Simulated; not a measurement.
# Ho2Cl2O4H4, a composed functional: a self-consistent calculation at fixed positions

Program: an electronic-structure code (development build), plane waves with its own PAW datasets. The cell is strained, with displaced atoms. It was generated, and needn't be a real material.

## Input

Lengths are in Å, energies in eV and positions fractional. Keys for the starting density, mixing and convergence are left out.

```yaml
crystal:
  lattice:
    - [6.256435, -0.016774, -0.009142]
    - [-0.009779, 3.684565, -0.003717]
    - [-1.962703, -0.001254, 6.341473]
  atoms:
    - { symbol: Ho, position: [0.281248, 0.23757, 0.108684] }
    - { symbol: Ho, position: [0.705402, 0.783807, 0.888352] }
    - { symbol: Cl, position: [0.239803, 0.743229, 0.437543] }
    - { symbol: Cl, position: [0.764731, 0.255683, 0.574051] }
    - { symbol: O, position: [0.104323, 0.778019, 0.91697] }
    - { symbol: O, position: [0.877781, 0.244618, 0.089884] }
    - { symbol: H, position: [0.128079, 0.752606, 0.766053] }
    - { symbol: H, position: [0.87499, 0.259946, 0.229313] }
    - { symbol: O, position: [0.567544, 0.758673, 0.169662] }
    - { symbol: O, position: [0.441378, 0.263894, 0.832703] }
    - { symbol: H, position: [0.671203, 0.747341, 0.296829] }
    - { symbol: H, position: [0.335624, 0.231912, 0.695746] }
kpoints:
  mp_grid: { grid: [3, 5, 3], shift: [0.5, 0.5, 0.0] }
magnetization:
  spin_polarized: false
scf:
  occupations: { method: gaussian, width: 0.1313 }
  lower_state_search: standard
hamiltonian:
  pseudopotentials: { kind: paw }
  xc: { exchange: r2scan, correlation: pbesol }
basis:
  ecutwfc: 500
```

## Result

- Free energy: -27210.4917 eV per cell, -2267.5410 eV per atom (its zero depends on the PAW datasets)
- Energy extrapolated to zero smearing: -27210.3096 eV per cell
- Valence electrons: 84
- k-points at the start of the run: 23
- Spin: not polarised

Electrons near each atom are the smooth valence density's integral over a sphere (radii in Å: Ho 1.40, Cl 1.28, O 0.95, H 0.66). The spheres may overlap, only waves up to 11 Å⁻¹ are summed, and the values aren't ionic charges.

| Atom | Electrons |
|---|---|
| Ho 1 | 18.72 |
| Ho 2 | 18.75 |
| Cl 3 | 6.27 |
| Cl 4 | 6.27 |
| O 5 | 5.85 |
| O 6 | 5.96 |
| H 7 | 0.84 |
| H 8 | 1.15 |
| O 9 | 5.97 |
| O 10 | 5.92 |
| H 11 | 1.25 |
| H 12 | 1.08 |

Long-wave Fourier components of the smooth valence density, as its integral over the cell times exp(-iG·r), in electrons:

| h k l | d, Å | Re | Im |
|---|---|---|---|
| 0 0 1 | 6.339 | 32.4 | 0.39 |
| 1 0 0 | 5.974 | -9.18 | 0.46 |
| 1 0 -1 | 5.183 | 11.9 | 1.10 |
| 1 0 1 | 3.818 | -18.2 | -0.62 |
| 0 1 0 | 3.684 | 4.95 | -0.38 |
| 1 0 -2 | 3.224 | 19.4 | 0.00 |
| 0 1 -1 | 3.188 | 15.1 | -1.56 |
| 0 1 1 | 3.183 | -6.85 | 0.53 |
| 0 0 2 | 3.169 | 7.82 | -0.51 |
| 1 -1 0 | 3.144 | 16.5 | 2.36 |
| 1 1 0 | 3.128 | -16.8 | 0.74 |
| 2 0 -1 | 3.077 | -14.2 | -2.85 |
| 1 -1 -1 | 3.008 | 16.7 | 1.23 |
| 1 1 -1 | 2.998 | -12.7 | 0.07 |

This state isn't known to be the ground state.
